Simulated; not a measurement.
# Ti2Ba2O8, PBE: a self-consistent calculation at fixed positions

Program: an electronic-structure code (development build), plane waves with its own PAW datasets. The cell is a known structure type with other elements put in, then strained and with its atoms displaced. It was generated, and needn't be a real material.

## Input

Lengths are in Å, energies in eV and positions fractional. Keys for the starting density, mixing and convergence are left out.

```yaml
crystal:
  lattice:
    - [0.063382, 5.236717, 0.015012]
    - [5.531878, 0.063382, 0.134651]
    - [2.651436, 2.63375, -5.856771]
  atoms:
    - { symbol: Ti, position: [0.372564, 0.134705, 0.738003] }
    - { symbol: Ti, position: [0.631482, 0.873733, 0.252195] }
    - { symbol: Ba, position: [0.870134, 0.622516, 0.745043] }
    - { symbol: Ba, position: [0.149603, 0.384435, 0.242761] }
    - { symbol: O, position: [0.103815, 0.27345, 0.940582] }
    - { symbol: O, position: [0.788389, 0.944202, 0.411241] }
    - { symbol: O, position: [0.45724, 0.798368, 0.911737] }
    - { symbol: O, position: [0.3084, 0.642703, 0.408122] }
    - { symbol: O, position: [0.861207, 0.720401, 0.083753] }
    - { symbol: O, position: [0.20507, 0.030669, 0.579042] }
    - { symbol: O, position: [0.522423, 0.191194, 0.100622] }
    - { symbol: O, position: [0.699776, 0.363288, 0.589101] }
kpoints:
  mp_grid: { grid: [4, 4, 3], shift: [0.5, 0.0, 0.0] }
magnetization:
  spin_polarized: false
scf:
  occupations: { method: fermi_dirac }
  lower_state_search: "off"
hamiltonian:
  pseudopotentials: { kind: paw }
  xc: pbe
basis:
  ecutwfc: 420
```

## Result

- Free energy: -21442.0358 eV per cell, -1786.8363 eV per atom (its zero depends on the PAW datasets)
- Energy extrapolated to zero smearing: -21441.8066 eV per cell
- Valence electrons: 92
- k-points at the start of the run: 24
- Spin: not polarised

Electrons near each atom are the smooth valence density's integral over a sphere (radii in Å: Ti 1.40, Ba 1.40, O 0.95). The spheres may overlap, only waves up to 11 Å⁻¹ are summed, and the values aren't ionic charges.

| Atom | Electrons |
|---|---|
| Ti 1 | 11.74 |
| Ti 2 | 12.62 |
| Ba 3 | 7.54 |
| Ba 4 | 7.56 |
| O 5 | 5.54 |
| O 6 | 5.63 |
| O 7 | 5.54 |
| O 8 | 5.60 |
| O 9 | 5.62 |
| O 10 | 5.57 |
| O 11 | 5.58 |
| O 12 | 5.60 |

Long-wave Fourier components of the smooth valence density, as its integral over the cell times exp(-iG·r), in electrons:

| h k l | d, Å | Re | Im |
|---|---|---|---|
| 0 0 1 | 5.926 | -0.59 | -1.58 |
| 0 1 0 | 5.105 | 8.73 | 0.96 |
| 0 1 1 | 4.917 | 7.52 | -1.21 |
| 1 0 0 | 4.798 | -8.42 | 0.05 |
| 1 0 1 | 4.781 | 7.66 | 0.83 |
| 1 1 1 | 3.846 | 0.71 | 0.89 |
| 1 -1 0 | 3.757 | 1.97 | 0.08 |
| 0 1 -1 | 3.291 | -12.1 | -0.08 |
| 1 1 0 | 3.283 | -23.3 | -0.23 |
| 1 -1 1 | 3.217 | 24.1 | 0.70 |
| 1 1 2 | 3.172 | 23.1 | -0.89 |
| 1 0 -1 | 3.161 | -9.07 | -0.63 |
| 1 0 2 | 3.147 | 11.8 | -0.60 |
| 0 1 2 | 3.142 | -13.1 | -0.31 |

This state isn't known to be the ground state.
